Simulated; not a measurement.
# Gd2Mg4, PBE: a self-consistent calculation at fixed positions

Program: an electronic-structure code (development build), plane waves with its own PAW datasets. The cell is disordered. It was generated, and needn't be a real material.

## Input

Lengths are in Å, energies in eV and positions fractional. Keys for the starting density, mixing and convergence are left out.

```yaml
crystal:
  lattice:
    - [6.226231, 0.347048, -0.204531]
    - [0.035711, 5.345666, 1.552583]
    - [0.666482, -0.665576, 5.057685]
  atoms:
    - { symbol: Gd, position: [0.333964, 0.979591, 0.733687] }
    - { symbol: Gd, position: [0.618454, 0.504914, 0.496342] }
    - { symbol: Mg, position: [0.141519, 0.200457, 0.202406] }
    - { symbol: Mg, position: [0.91998, 0.615147, 0.973872] }
    - { symbol: Mg, position: [0.117795, 0.605014, 0.454323] }
    - { symbol: Mg, position: [0.835241, 0.990268, 0.578931] }
kpoints:
  mp_grid: { grid: [3, 4, 4], shift: [0.5, 0.5, 0.0] }
magnetization:
  spin_polarized: false
scf:
  occupations: { method: fermi_dirac }
  lower_state_search: "off"
hamiltonian:
  pseudopotentials: { kind: paw }
  xc: pbe
basis:
  ecutwfc: 420
```

## Result

- Free energy: -26343.0087 eV per cell, -4390.5015 eV per atom (its zero depends on the PAW datasets)
- Energy extrapolated to zero smearing: -26342.0894 eV per cell
- Valence electrons: 76
- k-points at the start of the run: 24
- Spin: not polarised

Electrons near each atom are the smooth valence density's integral over a sphere (radii in Å: Gd 1.40, Mg 1.40). The spheres may overlap, only waves up to 11 Å⁻¹ are summed, and the values aren't ionic charges.

| Atom | Electrons |
|---|---|
| Gd 1 | 15.89 |
| Gd 2 | 15.87 |
| Mg 3 | 8.97 |
| Mg 4 | 8.99 |
| Mg 5 | 9.05 |
| Mg 6 | 9.04 |

Long-wave Fourier components of the smooth valence density, as its integral over the cell times exp(-iG·r), in electrons:

| h k l | d, Å | Re | Im |
|---|---|---|---|
| 1 0 0 | 6.210 | 5.66 | -3.85 |
| 0 1 0 | 5.499 | -2.15 | 5.72 |
| 0 0 1 | 5.068 | -20.8 | 8.84 |
| 1 1 0 | 4.196 | -5.76 | -11.1 |
| 1 0 1 | 4.097 | 9.34 | -16.2 |
| 1 -1 0 | 4.042 | 3.07 | -16.0 |
| 0 1 1 | 4.034 | -3.24 | 12.5 |
| 1 0 -1 | 3.775 | 9.09 | 3.09 |
| 1 1 1 | 3.538 | -15.1 | -3.87 |
| 0 1 -1 | 3.481 | 12.9 | -16.6 |
| 1 -1 -1 | 3.246 | -14.3 | 6.15 |
| 2 0 0 | 3.105 | -4.93 | -3.19 |
| 1 -1 1 | 3.080 | 4.62 | -13.1 |
| 1 1 -1 | 2.994 | -19.2 | -4.21 |

This state isn't known to be the ground state.
